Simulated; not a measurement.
# Se4BiW2, PBEsol with spin-orbit coupling: a self-consistent calculation at fixed positions

Program: an electronic-structure code (development build), plane waves with its own PAW datasets. The cell is a known structure type with other elements put in, at an estimated volume. It was generated, and needn't be a real material.

## Input

Lengths are in Å, energies in eV and positions fractional. Keys for the starting density, mixing and convergence are left out.

```yaml
crystal:
  lattice:
    - [0.0, 3.654997, 0.0]
    - [4.172882, -1.827499, 5.769394]
    - [3.192763, 0.0, -5.769394]
  atoms:
    - { symbol: Se, position: [0.6353, 0.2706, 0.9746] }
    - { symbol: Se, position: [0.3647, 0.7294, 0.0254] }
    - { symbol: Bi, position: [0.0, 0.0, 0.0] }
    - { symbol: Se, position: [0.899, 0.798, 0.554] }
    - { symbol: Se, position: [0.101, 0.202, 0.446] }
    - { symbol: W, position: [0.2575, 0.515, 0.32], spin: 1, spin_axis: [0.4842, 0.0, -0.87496] }
    - { symbol: W, position: [0.7425, 0.485, 0.68], spin: 1, spin_axis: [0.4842, 0.0, -0.87496] }
kpoints:
  mp_grid: { grid: [5, 3, 3], shift: [0.0, 0.0, 0.0] }
magnetization:
  noncollinear: true
  spin_orbit: true
scf:
  occupations: { method: fermi_dirac }
hamiltonian:
  pseudopotentials: { kind: paw_fr }
  xc: pbesol
basis:
  ecutwfc: 420
```

## Result

- Free energy: -54539.9528 eV per cell, -7791.4218 eV per atom (its zero depends on the PAW datasets)
- Energy extrapolated to zero smearing: -54539.8826 eV per cell
- Valence electrons: 107
- k-points at the start of the run: 23
- Spin: spinor wavefunctions, with every site's spin moment under 0.01 μB

Electrons near each atom are the smooth valence density's integral over a sphere (radii in Å: Se 1.40, Bi 1.40, W 1.40). The spheres may overlap, only waves up to 11 Å⁻¹ are summed, and the values aren't ionic charges.

| Atom | Electrons |
|---|---|
| Se 1 | 15.09 |
| Se 2 | 15.09 |
| Bi 3 | 13.06 |
| Se 4 | 15.12 |
| Se 5 | 15.12 |
| W 6 | 12.13 |
| W 7 | 12.13 |

Long-wave Fourier components of the smooth valence density, as its integral over the cell times exp(-iG·r), in electrons:

| h k l | d, Å | Re | Im |
|---|---|---|---|
| 0 1 0 | 6.445 | -6.24 | 0.00 |
| 0 0 1 | 5.968 | 3.69 | 0.00 |
| 0 1 -1 | 5.769 | 13.0 | 0.00 |
| 0 1 1 | 3.670 | 4.78 | 0.00 |
| 0 2 -1 | 3.532 | 6.04 | 0.00 |
| 1 0 0 | 3.516 | 11.8 | 0.00 |
| 1 -1 0 | 3.516 | 11.8 | 0.00 |
| 0 1 -2 | 3.294 | 1.45 | 0.00 |
| 0 2 0 | 3.222 | -16.7 | 0.00 |
| 1 -1 1 | 3.196 | -1.91 | 0.00 |
| 1 0 -1 | 3.196 | -1.91 | 0.00 |
| 0 0 2 | 2.984 | 36.2 | 0.00 |
| 1 0 1 | 2.887 | -41.2 | 0.00 |
| 1 -1 -1 | 2.887 | -41.2 | 0.00 |

This state isn't known to be the ground state.
